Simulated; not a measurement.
# Tm2Ta2O8, LDA: a self-consistent calculation at fixed positions

Program: an electronic-structure code (development build), plane waves with its own PAW datasets. The cell is a known structure type with other elements put in, at an estimated volume. It was generated, and needn't be a real material.

## Input

Lengths are in Å, energies in eV and positions fractional. Keys for the starting density, mixing and convergence are left out.

```yaml
crystal:
  lattice:
    - [3.82377069, 0.0, 0.0]
    - [1.91188484, -7.12488975, 0.0]
    - [0.0, 0.0, -5.4882546]
  atoms:
    - { symbol: Tm, position: [0.16938, 0.66124, 0.8223] }
    - { symbol: Tm, position: [0.83062, 0.33876, 0.3223] }
    - { symbol: Ta, position: [0.41465, 0.1707, 0.7843] }
    - { symbol: Ta, position: [0.58535, 0.8293, 0.2843] }
    - { symbol: O, position: [0.30308, 0.39384, 0.5767] }
    - { symbol: O, position: [0.69692, 0.60616, 0.0767] }
    - { symbol: O, position: [0.3365, 0.327, 0.0482] }
    - { symbol: O, position: [0.6635, 0.673, 0.5482] }
    - { symbol: O, position: [0.46984, 0.06032, 0.4419] }
    - { symbol: O, position: [0.53016, 0.93968, 0.9419] }
    - { symbol: O, position: [0.91465, 0.1707, 0.75] }
    - { symbol: O, position: [0.08535, 0.8293, 0.25] }
kpoints:
  mp_grid: { grid: [5, 3, 4], shift: [0.0, 0.0, 0.5] }
magnetization:
  spin_polarized: false
scf:
  occupations: { method: fermi_dirac, width: 0.0581 }
  lower_state_search: "off"
hamiltonian:
  pseudopotentials: { kind: paw }
  xc: lda
basis:
  ecutwfc: 420
```

## Result

- Free energy: -49186.0442 eV per cell, -4098.8370 eV per atom (its zero depends on the PAW datasets)
- Energy extrapolated to zero smearing: -49185.8106 eV per cell
- Valence electrons: 120
- k-points at the start of the run: 16
- Spin: not polarised

Electrons near each atom are the smooth valence density's integral over a sphere (radii in Å: Tm 1.40, Ta 1.40, O 0.95). The spheres may overlap, only waves up to 11 Å⁻¹ are summed, and the values aren't ionic charges.

| Atom | Electrons |
|---|---|
| Tm 1 | 20.71 |
| Tm 2 | 20.71 |
| Ta 3 | 12.64 |
| Ta 4 | 12.64 |
| O 5 | 5.72 |
| O 6 | 5.72 |
| O 7 | 5.76 |
| O 8 | 5.76 |
| O 9 | 5.81 |
| O 10 | 5.81 |
| O 11 | 5.82 |
| O 12 | 5.82 |

Long-wave Fourier components of the smooth valence density, as its integral over the cell times exp(-iG·r), in electrons:

| h k l | d, Å | Re | Im |
|---|---|---|---|
| 0 1 0 | 7.125 | -9.84 | 0.00 |
| 0 1 1 | 4.348 | -4.79 | 11.0 |
| 0 1 -1 | 4.348 | 4.79 | 11.0 |
| 1 0 0 | 3.693 | -6.48 | 0.00 |
| 1 1 0 | 3.693 | -6.48 | 0.00 |
| 0 2 0 | 3.562 | -24.8 | 0.00 |
| 1 0 1 | 3.064 | 27.9 | -11.8 |
| 1 0 -1 | 3.064 | -27.9 | -11.8 |
| 1 1 1 | 3.064 | -27.9 | 11.8 |
| 1 1 -1 | 3.064 | 27.9 | 11.8 |
| 0 2 1 | 2.988 | 39.4 | -9.55 |
| 0 2 -1 | 2.988 | -39.4 | -9.55 |
| 1 -1 0 | 2.979 | -22.1 | 0.00 |
| 1 2 0 | 2.979 | -22.1 | 0.00 |

This state isn't known to be the ground state.
